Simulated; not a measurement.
# N4H8MnCl2, PBE: a self-consistent calculation at fixed positions

Program: an electronic-structure code (development build), plane waves with its own PAW datasets. The cell is strained, with displaced atoms. It was generated, and needn't be a real material.

## Input

Lengths are in Å, energies in eV and positions fractional. Keys for the starting density, mixing and convergence are left out.

```yaml
crystal:
  lattice:
    - [4.667706, 4.019528, -0.001812]
    - [4.728707, -4.088678, 0.016463]
    - [1.17973, 0.000701, -4.097388]
  atoms:
    - { symbol: "N", position: [0.240814, 0.839856, 0.605362] }
    - { symbol: "N", position: [0.14519, 0.7551, 0.392741] }
    - { symbol: "N", position: [0.764145, 0.164099, 0.368138] }
    - { symbol: "N", position: [0.850149, 0.247984, 0.604819] }
    - { symbol: H, position: [0.328109, 0.018174, 0.450791] }
    - { symbol: H, position: [0.999561, 0.652067, 0.529255] }
    - { symbol: H, position: [0.689055, 0.025631, 0.492906] }
    - { symbol: H, position: [0.987559, 0.325197, 0.470929] }
    - { symbol: Mn, position: [0.015648, 0.992403, 0.992028] }
    - { symbol: Cl, position: [0.278135, 0.287045, 0.008303] }
    - { symbol: Cl, position: [0.703572, 0.726738, 0.957334] }
    - { symbol: H, position: [0.362657, 0.725798, 0.705634] }
    - { symbol: H, position: [0.287435, 0.630901, 0.300217] }
    - { symbol: H, position: [0.645984, 0.259859, 0.287766] }
    - { symbol: H, position: [0.726492, 0.361452, 0.717065] }
kpoints:
  mp_grid: { grid: [3, 3, 5], shift: [0.5, 0.0, 0.5] }
magnetization:
  spin_polarized: false
scf:
  occupations: { method: fermi_dirac }
  lower_state_search: "off"
hamiltonian:
  pseudopotentials: { kind: paw }
  xc: pbe
basis:
  ecutwfc: 420
```

## Result

- Free energy: -7722.1122 eV per cell, -514.8075 eV per atom (its zero depends on the PAW datasets)
- Energy extrapolated to zero smearing: -7721.9808 eV per cell
- Valence electrons: 57
- k-points at the start of the run: 23
- Spin: not polarised

Electrons near each atom are the smooth valence density's integral over a sphere (radii in Å: N 1.02, H 0.66, Mn 1.40, Cl 1.28). The spheres may overlap, only waves up to 11 Å⁻¹ are summed, and the values aren't ionic charges.

| Atom | Electrons |
|---|---|
| N 1 | 5.32 |
| N 2 | 5.31 |
| N 3 | 5.53 |
| N 4 | 5.40 |
| H 5 | 0.59 |
| H 6 | 0.73 |
| H 7 | 0.94 |
| H 8 | 0.93 |
| Mn 9 | 14.12 |
| Cl 10 | 6.17 |
| Cl 11 | 6.17 |
| H 12 | 0.90 |
| H 13 | 0.76 |
| H 14 | 1.11 |
| H 15 | 0.87 |

Long-wave Fourier components of the smooth valence density, as its integral over the cell times exp(-iG·r), in electrons:

| h k l | d, Å | Re | Im |
|---|---|---|---|
| 0 1 0 | 6.081 | 15.7 | 0.37 |
| 1 0 0 | 5.987 | 16.3 | -1.21 |
| 1 1 0 | 4.516 | 18.3 | -0.94 |
| 0 0 1 | 4.099 | 6.23 | 0.88 |
| 1 -1 0 | 4.054 | 5.56 | -0.75 |
| 0 1 1 | 3.728 | 4.84 | 0.32 |
| 1 0 1 | 3.720 | 4.72 | -0.91 |
| 1 1 1 | 3.562 | 1.16 | -1.05 |
| 0 1 -1 | 3.144 | 7.55 | 0.36 |
| 1 0 -1 | 3.123 | 5.03 | -1.25 |
| 0 2 0 | 3.040 | -6.73 | 1.26 |
| 2 0 0 | 2.994 | -5.43 | -2.33 |
| 1 -1 1 | 2.889 | 25.8 | 0.87 |
| 1 -1 -1 | 2.876 | 25.3 | -2.25 |

This state isn't known to be the ground state.
